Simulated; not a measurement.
# RbAg2Sn2, a composed functional: a self-consistent calculation at fixed positions

Program: an electronic-structure code (development build), plane waves with its own PAW datasets. The cell is a known structure type with other elements put in, at an estimated volume, with no exact symmetry. It was generated, and needn't be a real material.

## Input

Lengths are in Å, energies in eV and positions fractional. Keys for the starting density, mixing and convergence are left out.

```yaml
crystal:
  lattice:
    - [0.01693716, 4.99745553, -0.01867122]
    - [5.06243171, 0.01693716, -0.00082305]
    - [2.54065561, 2.52922598, -5.95064753]
  atoms:
    - { symbol: Rb, position: [0.002755, 0.992638, 0.014687] }
    - { symbol: Ag, position: [0.75223, 0.233465, 0.515195] }
    - { symbol: Ag, position: [0.260673, 0.738508, 0.509951] }
    - { symbol: Sn, position: [0.374191, 0.381783, 0.249771] }
    - { symbol: Sn, position: [0.632343, 0.627199, 0.746835] }
kpoints:
  mp_grid: { grid: [4, 4, 3], shift: [0.5, 0.5, 0.5] }
magnetization:
  spin_polarized: false
scf:
  occupations: { method: gaussian, width: 0.2518 }
  lower_state_search: "off"
hamiltonian:
  pseudopotentials: { kind: paw }
  xc:
    exchange: { pbe: { weight: 1.0, kappa: 0.633, mu: 0.1473 } }
    correlation: { pbe: { weight: 1.0, beta: 0.0416 } }
basis:
  ecutwfc: 420
```

## Result

- Free energy: -30259.6290 eV per cell, -6051.9258 eV per atom (its zero depends on the PAW datasets)
- Energy extrapolated to zero smearing: -30259.6034 eV per cell
- Valence electrons: 75
- k-points at the start of the run: 24
- Spin: not polarised

Electrons near each atom are the smooth valence density's integral over a sphere (radii in Å: Rb 1.40, Ag 1.40, Sn 1.40). The spheres may overlap, only waves up to 11 Å⁻¹ are summed, and the values aren't ionic charges.

| Atom | Electrons |
|---|---|
| Rb 1 | 7.46 |
| Ag 2 | 17.98 |
| Ag 3 | 17.98 |
| Sn 4 | 12.16 |
| Sn 5 | 12.20 |

Long-wave Fourier components of the smooth valence density, as its integral over the cell times exp(-iG·r), in electrons:

| h k l | d, Å | Re | Im |
|---|---|---|---|
| 0 0 1 | 5.941 | -27.0 | 2.03 |
| 0 1 1 | 4.658 | -8.72 | -0.03 |
| 0 1 0 | 4.657 | -8.82 | 0.77 |
| 1 0 1 | 4.619 | -9.04 | -0.56 |
| 1 0 0 | 4.594 | -9.50 | 0.24 |
| 1 1 1 | 3.568 | -4.56 | -0.14 |
| 1 -1 0 | 3.545 | -4.36 | 3.43 |
| 0 1 2 | 3.120 | 16.1 | -0.66 |
| 0 1 -1 | 3.119 | 15.3 | 0.01 |
| 1 0 2 | 3.115 | 16.2 | -0.90 |
| 1 0 -1 | 3.093 | 17.6 | -0.01 |
| 1 1 2 | 3.067 | 29.6 | -3.48 |
| 1 1 0 | 3.052 | 29.5 | 1.34 |
| 1 -1 1 | 3.051 | 29.7 | -5.92 |

This state isn't known to be the ground state.
